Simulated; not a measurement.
# AlO, PBEsol: a self-consistent calculation at fixed positions

Program: an electronic-structure code (development build), plane waves with its own PAW datasets. The cell is a known structure type with other elements put in, at an estimated volume. It was generated, and needn't be a real material.

## Input

Lengths are in Å, energies in eV and positions fractional. Keys for the starting density, mixing and convergence are left out.

```yaml
crystal:
  lattice:
    - [2.811494, 0.0, 0.0]
    - [0.0, 2.811494, 0.0]
    - [0.0, 0.0, 2.811494]
  atoms:
    - { symbol: Al, position: [0.5, 0.5, 0.5] }
    - { symbol: O, position: [0.0, 0.0, 0.0] }
kpoints:
  mp_grid: { grid: [6, 6, 6], shift: [0.5, 0.5, 0.5] }
magnetization:
  spin_polarized: false
scf:
  occupations: { method: gaussian, width: 0.0941 }
  lower_state_search: "off"
hamiltonian:
  pseudopotentials: { kind: paw }
  xc: pbesol
basis:
  ecutwfc: 420
```

## Result

- Free energy: -1084.2704 eV per cell, -542.1352 eV per atom (its zero depends on the PAW datasets)
- Energy extrapolated to zero smearing: -1084.2680 eV per cell
- Valence electrons: 9
- k-points at the start of the run: 10
- Spin: not polarised

Electrons near each atom are the smooth valence density's integral over a sphere (radii in Å: Al 1.40, O 0.95). The spheres may overlap, only waves up to 11 Å⁻¹ are summed, and the values aren't ionic charges.

| Atom | Electrons |
|---|---|
| Al 1 | 1.94 |
| O 2 | 5.52 |

Long-wave Fourier components of the smooth valence density, as its integral over the cell times exp(-iG·r), in electrons:

| h k l | d, Å | Re | Im |
|---|---|---|---|
| 0 0 1 | 2.812 | 3.94 | 0.00 |
| 0 1 0 | 2.812 | 3.94 | 0.00 |
| 1 0 0 | 2.812 | 3.94 | 0.00 |
| 0 1 1 | 1.988 | 2.82 | 0.00 |
| 0 1 -1 | 1.988 | 2.82 | 0.00 |
| 1 0 1 | 1.988 | 2.82 | 0.00 |
| 1 0 -1 | 1.988 | 2.82 | 0.00 |
| 1 1 0 | 1.988 | 2.82 | 0.00 |
| 1 -1 0 | 1.988 | 2.82 | 0.00 |
| 1 1 1 | 1.623 | 2.17 | 0.00 |
| 1 1 -1 | 1.623 | 2.17 | 0.00 |
| 1 -1 1 | 1.623 | 2.17 | 0.00 |
| 1 -1 -1 | 1.623 | 2.17 | 0.00 |
| 0 0 2 | 1.406 | 1.39 | 0.00 |

This state isn't known to be the ground state.
